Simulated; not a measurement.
# Au2Tm2Sn2, PBE: a self-consistent calculation at fixed positions

Program: an electronic-structure code (development build), plane waves with its own PAW datasets. The cell is a slab in vacuum. It was generated, and needn't be a real material.

## Input

Lengths are in Å, energies in eV and positions fractional. Keys for the starting density, mixing and convergence are left out.

```yaml
crystal:
  lattice:
    - [4.813766, 0.0, 0.0]
    - [0.08363, -6.510459, 0.0]
    - [0.0, 0.0, 12.765887]
  atoms:
    - { symbol: Au, position: [0.723719, 0.495673, 0.097875] }
    - { symbol: Au, position: [0.266976, 0.995714, 0.285877] }
    - { symbol: Tm, position: [0.222269, 0.7546, 0.095249] }
    - { symbol: Tm, position: [0.770019, 0.243492, 0.27307] }
    - { symbol: Sn, position: [0.203082, 0.26233, 0.095185] }
    - { symbol: Sn, position: [0.72556, 0.754105, 0.282594] }
kpoints:
  mp_grid: { grid: [4, 3, 1], shift: [0.5, 0.5, 0.0] }
magnetization:
  spin_polarized: false
scf:
  occupations: { method: fermi_dirac }
  lower_state_search: "off"
hamiltonian:
  pseudopotentials: { kind: paw }
  xc: pbe
basis:
  ecutwfc: 420
```

## Result

- Free energy: -64170.8441 eV per cell, -10695.1407 eV per atom (its zero depends on the PAW datasets)
- Energy extrapolated to zero smearing: -64170.4123 eV per cell
- Valence electrons: 112
- k-points at the start of the run: 6
- Spin: not polarised

Electrons near each atom are the smooth valence density's integral over a sphere (radii in Å: Au 1.40, Tm 1.40, Sn 1.40). The spheres may overlap, only waves up to 11 Å⁻¹ are summed, and the values aren't ionic charges.

| Atom | Electrons |
|---|---|
| Au 1 | 17.92 |
| Au 2 | 17.89 |
| Tm 3 | 20.85 |
| Tm 4 | 20.90 |
| Sn 5 | 12.25 |
| Sn 6 | 12.23 |

Long-wave Fourier components of the smooth valence density, as its integral over the cell times exp(-iG·r), in electrons:

| h k l | d, Å | Re | Im |
|---|---|---|---|
| 0 0 1 | 12.766 | 34.6 | -84.2 |
| 0 1 0 | 6.511 | 0.81 | 0.01 |
| 0 0 2 | 6.383 | -28.7 | -28.6 |
| 0 1 1 | 5.800 | -21.1 | -0.83 |
| 0 1 -1 | 5.800 | -14.4 | 14.3 |
| 1 0 0 | 4.813 | 3.03 | 0.37 |
| 0 1 2 | 4.558 | -11.8 | 32.3 |
| 0 1 -2 | 4.558 | -28.1 | -10.9 |
| 1 0 1 | 4.504 | 10.1 | -14.2 |
| 1 0 -1 | 4.504 | -2.90 | -11.5 |
| 0 0 3 | 4.255 | 12.4 | -5.55 |
| 1 1 0 | 3.894 | 17.6 | -30.2 |
| 1 -1 0 | 3.847 | -16.1 | -23.1 |
| 1 0 2 | 3.843 | -12.9 | -22.4 |

This state isn't known to be the ground state.
